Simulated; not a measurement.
# Ta2C, a composed functional: a self-consistent calculation at fixed positions

Program: an electronic-structure code (development build), plane waves with its own PAW datasets. The cell is strained, with displaced atoms. It was generated, and needn't be a real material.

## Input

Lengths are in Å, energies in eV and positions fractional. Keys for the starting density, mixing and convergence are left out.

```yaml
crystal:
  lattice:
    - [3.170346, -0.099156, -0.107139]
    - [-1.671045, 2.730918, 0.102598]
    - [-0.170628, 0.09016, 4.921172]
  atoms:
    - { symbol: Ta, position: [0.291258, 0.66985, 0.242536] }
    - { symbol: Ta, position: [0.717659, 0.357795, 0.717794] }
    - { symbol: C, position: [0.016047, 0.966265, 0.965228] }
kpoints:
  mp_grid: { grid: [7, 7, 4], shift: [0.0, 0.0, 0.5] }
magnetization:
  spin_polarized: false
scf:
  occupations: { method: methfessel_paxton, width: 0.1884 }
  lower_state_search: "off"
hamiltonian:
  pseudopotentials: { kind: paw }
  xc: { exchange: { rpbe: 0.45, pbe: 0.55 }, correlation: pbesol }
basis:
  ecutwfc: 420
```

## Result

- Free energy: -20157.7685 eV per cell, -6719.2562 eV per atom (its zero depends on the PAW datasets)
- Energy extrapolated to zero smearing: -20157.7688 eV per cell
- Valence electrons: 30
- k-points at the start of the run: 98
- Spin: not polarised

Electrons near each atom are the smooth valence density's integral over a sphere (radii in Å: Ta 1.40, C 1.06). The spheres may overlap, only waves up to 11 Å⁻¹ are summed, and the values aren't ionic charges.

| Atom | Electrons |
|---|---|
| Ta 1 | 11.43 |
| Ta 2 | 11.50 |
| C 3 | 4.12 |

Long-wave Fourier components of the smooth valence density, as its integral over the cell times exp(-iG·r), in electrons:

| h k l | d, Å | Re | Im |
|---|---|---|---|
| 0 0 1 | 4.910 | 1.64 | 0.51 |
| 1 -1 0 | 2.797 | -6.13 | -1.21 |
| 0 1 0 | 2.676 | -4.24 | 1.00 |
| 1 0 0 | 2.651 | -0.46 | -0.13 |
| 1 -1 -1 | 2.515 | -5.27 | -0.57 |
| 0 0 2 | 2.455 | -7.76 | -1.60 |
| 0 1 1 | 2.384 | 9.85 | 1.07 |
| 1 0 -1 | 2.372 | 10.9 | -1.97 |
| 1 -1 1 | 2.354 | 8.84 | 1.12 |
| 0 1 -1 | 2.318 | -5.23 | 1.51 |
| 1 0 1 | 2.295 | -6.76 | -0.62 |
| 1 -1 -2 | 1.920 | 5.59 | -1.74 |
| 0 1 2 | 1.840 | 3.26 | 0.99 |
| 1 0 -2 | 1.838 | 1.47 | -0.69 |

This state isn't known to be the ground state.
